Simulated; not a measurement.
# Sr2ZnS2, r2SCAN: a self-consistent calculation at fixed positions

Program: an electronic-structure code (development build), plane waves with its own PAW datasets. The cell is a known structure type with other elements put in, then strained and with its atoms displaced. It was generated, and needn't be a real material.

## Input

Lengths are in Å, energies in eV and positions fractional. Keys for the starting density, mixing and convergence are left out.

```yaml
crystal:
  lattice:
    - [-0.012093, 4.149235, -0.000157]
    - [4.148964, -0.012093, -0.011619]
    - [2.087918, 2.068834, -6.925781]
  atoms:
    - { symbol: Sr, position: [0.327925, 0.337335, 0.315347] }
    - { symbol: Sr, position: [0.647751, 0.641187, 0.662691] }
    - { symbol: Zn, position: [0.996786, 0.999319, 0.00107] }
    - { symbol: S, position: [0.172336, 0.136863, 0.705738] }
    - { symbol: S, position: [0.841925, 0.804939, 0.283136] }
kpoints:
  mp_grid: { grid: [5, 5, 3], shift: [0.5, 0.5, 0.5] }
magnetization:
  spin_polarized: false
scf:
  occupations: { method: gaussian, width: 0.0278 }
  lower_state_search: "off"
hamiltonian:
  pseudopotentials: { kind: paw }
  xc: r2scan
basis:
  ecutwfc: 500
```

## Result

- Free energy: -12253.1070 eV per cell, -2450.6214 eV per atom (its zero depends on the PAW datasets)
- Energy extrapolated to zero smearing: -12253.1063 eV per cell
- Valence electrons: 44
- k-points at the start of the run: 38
- Spin: not polarised

Electrons near each atom are the smooth valence density's integral over a sphere (radii in Å: Sr 1.40, Zn 1.40, S 1.32). The spheres may overlap, only waves up to 11 Å⁻¹ are summed, and the values aren't ionic charges.

| Atom | Electrons |
|---|---|
| Sr 1 | 8.16 |
| Sr 2 | 8.17 |
| Zn 3 | 11.93 |
| S 4 | 5.65 |
| S 5 | 5.76 |

Long-wave Fourier components of the smooth valence density, as its integral over the cell times exp(-iG·r), in electrons:

| h k l | d, Å | Re | Im |
|---|---|---|---|
| 0 0 1 | 6.920 | 0.96 | -0.68 |
| 0 1 1 | 3.980 | 9.39 | 0.38 |
| 1 0 1 | 3.974 | 8.96 | -0.82 |
| 1 0 0 | 3.974 | 6.86 | -0.48 |
| 0 1 0 | 3.968 | 6.24 | 0.23 |
| 0 0 2 | 3.460 | -2.81 | -1.38 |
| 0 1 2 | 3.094 | 13.2 | 0.62 |
| 1 0 2 | 3.085 | 13.0 | 1.98 |
| 1 0 -1 | 3.085 | 12.6 | 0.77 |
| 0 1 -1 | 3.076 | 12.6 | -0.76 |
| 1 -1 0 | 2.942 | 22.4 | -0.99 |
| 1 1 1 | 2.925 | 21.9 | 2.90 |
| 1 -1 -1 | 2.712 | 2.72 | 0.71 |
| 1 -1 1 | 2.704 | 3.39 | 0.00 |

This state isn't known to be the ground state.
